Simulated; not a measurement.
# HfSnNi, HSE06: a self-consistent calculation at fixed positions

Program: an electronic-structure code (development build), plane waves with its own PAW datasets. The cell matches entry 1522918 of the Crystallography Open Database, at 1.045 times its volume per atom.

## Input

Lengths are in Å, energies in eV and positions fractional. Keys for the starting density, mixing and convergence are left out.

```yaml
crystal:
  lattice:
    - [0.0, 3.08720407, 3.08720407]
    - [3.08720407, 0.0, 3.08720407]
    - [3.08720407, 3.08720407, 0.0]
  atoms:
    - { symbol: Hf, position: [0.25, 0.25, 0.25] }
    - { symbol: Sn, position: [0.0, 0.0, 0.0] }
    - { symbol: Ni, position: [0.5, 0.5, 0.5], spin: 2.0 }
kpoints:
  mp_grid: { grid: [5, 5, 5], shift: [0, 0, 0] }
magnetization:
  spin_polarized: true
scf:
  occupations: { method: fermi_dirac }
hamiltonian:
  pseudopotentials: { kind: paw }
  xc: hse06
basis:
  ecutwfc: 420
```

## Result

- Free energy: -27586.5237 eV per cell, -9195.5079 eV per atom (its zero depends on the PAW datasets)
- Energy extrapolated to zero smearing: -27586.5013 eV per cell
- Valence electrons: 58
- k-points at the start of the run: 10
- Spin: collinear
- Total spin moment of the cell: about 0.8 μB

Electrons near each atom are the smooth valence density's integral over a sphere (radii in Å: Hf 1.40, Sn 1.40, Ni 1.38). The spheres may overlap, only waves up to 11 Å⁻¹ are summed, and the values aren't ionic charges. The spin moments are the program's own, from other spheres that don't overlap.

| Atom | Electrons | Spin moment, μB |
|---|---|---|
| Hf 1 | 24.17 | -0.03 |
| Sn 2 | 12.70 | 0.03 |
| Ni 3 | 17.61 | 0.85 |

Long-wave Fourier components of the smooth valence density, as its integral over the cell times exp(-iG·r), in electrons:

| h k l | d, Å | Re | Im |
|---|---|---|---|
| 0 0 1 | 3.565 | -5.28 | -19.1 |
| 0 1 0 | 3.565 | -5.28 | -19.1 |
| 1 0 0 | 3.565 | -5.28 | -19.1 |
| 1 1 1 | 3.565 | -5.28 | 19.1 |
| 0 1 1 | 3.087 | 4.49 | 0.00 |
| 1 0 1 | 3.087 | 4.49 | 0.00 |
| 1 1 0 | 3.087 | 4.43 | 0.00 |
| 0 1 -1 | 2.183 | 30.4 | 0.00 |
| 1 0 -1 | 2.183 | 30.4 | 0.00 |
| 1 1 2 | 2.183 | 30.5 | 0.00 |
| 1 2 1 | 2.183 | 30.4 | 0.00 |
| 1 -1 0 | 2.183 | 30.5 | 0.00 |
| 2 1 1 | 2.183 | 30.4 | 0.00 |
| 0 1 2 | 1.862 | -5.23 | 11.1 |

This state isn't known to be the ground state.
